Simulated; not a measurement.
# Rh3Cr3As3, a composed functional: a self-consistent calculation at fixed positions

Program: an electronic-structure code (development build), plane waves with its own PAW datasets. The cell matches entry 1008980 of the Crystallography Open Database, at 1.001 times its volume per atom.

## Input

Lengths are in Å, energies in eV and positions fractional. Keys for the starting density, mixing and convergence are left out.

```yaml
crystal:
  lattice:
    - [6.385316, 0.0, 0.0]
    - [-3.192658, 5.52985, 0.0]
    - [0.0, 0.0, 3.718766]
  atoms:
    - { symbol: Rh, position: [0.261, 0.0, 0.0] }
    - { symbol: Rh, position: [0.739, 0.739, 0.0] }
    - { symbol: Rh, position: [0.0, 0.261, 0.0] }
    - { symbol: Cr, position: [0.588, 0.0, 0.5] }
    - { symbol: Cr, position: [0.412, 0.412, 0.5] }
    - { symbol: Cr, position: [0.0, 0.588, 0.5] }
    - { symbol: As, position: [0.0, 0.0, 0.5] }
    - { symbol: As, position: [0.3333, 0.6667, 0.0] }
    - { symbol: As, position: [0.6667, 0.3333, 0.0] }
kpoints:
  mp_grid: { grid: [3, 3, 5], shift: [0.0, 0.0, 0.0] }
magnetization:
  spin_polarized: false
scf:
  occupations: { method: fermi_dirac }
  lower_state_search: "off"
hamiltonian:
  pseudopotentials: { kind: paw }
  xc: { exchange: pbe, correlation: none }
basis:
  ecutwfc: 420
```

## Result

- Free energy: -43491.3459 eV per cell, -4832.3718 eV per atom (its zero depends on the PAW datasets)
- Energy extrapolated to zero smearing: -43491.1253 eV per cell
- Valence electrons: 138
- k-points at the start of the run: 12
- Spin: not polarised

Electrons near each atom are the smooth valence density's integral over a sphere (radii in Å: Rh 1.40, Cr 1.40, As 1.40). The spheres may overlap, only waves up to 11 Å⁻¹ are summed, and the values aren't ionic charges.

| Atom | Electrons |
|---|---|
| Rh 1 | 16.58 |
| Rh 2 | 16.58 |
| Rh 3 | 16.58 |
| Cr 4 | 13.25 |
| Cr 5 | 13.25 |
| Cr 6 | 13.25 |
| As 7 | 14.68 |
| As 8 | 14.64 |
| As 9 | 14.64 |

Long-wave Fourier components of the smooth valence density, as its integral over the cell times exp(-iG·r), in electrons:

| h k l | d, Å | Re | Im |
|---|---|---|---|
| 0 1 0 | 5.530 | 4.06 | 0.00 |
| 1 0 0 | 5.530 | 4.06 | 0.00 |
| 1 -1 0 | 5.530 | 4.04 | 0.00 |
| 0 0 1 | 3.719 | 16.9 | 0.00 |
| 1 1 0 | 3.193 | 6.30 | -5.11 |
| 1 -2 0 | 3.193 | 6.30 | -5.11 |
| 2 -1 0 | 3.193 | 6.30 | 5.11 |
| 0 1 1 | 3.086 | -4.35 | 0.00 |
| 0 1 -1 | 3.086 | -4.35 | 0.00 |
| 1 0 1 | 3.086 | -4.35 | 0.00 |
| 1 0 -1 | 3.086 | -4.35 | 0.00 |
| 1 -1 1 | 3.086 | -4.36 | 0.00 |
| 1 -1 -1 | 3.086 | -4.36 | 0.00 |
| 0 2 0 | 2.765 | 6.94 | 0.00 |

This state isn't known to be the ground state.
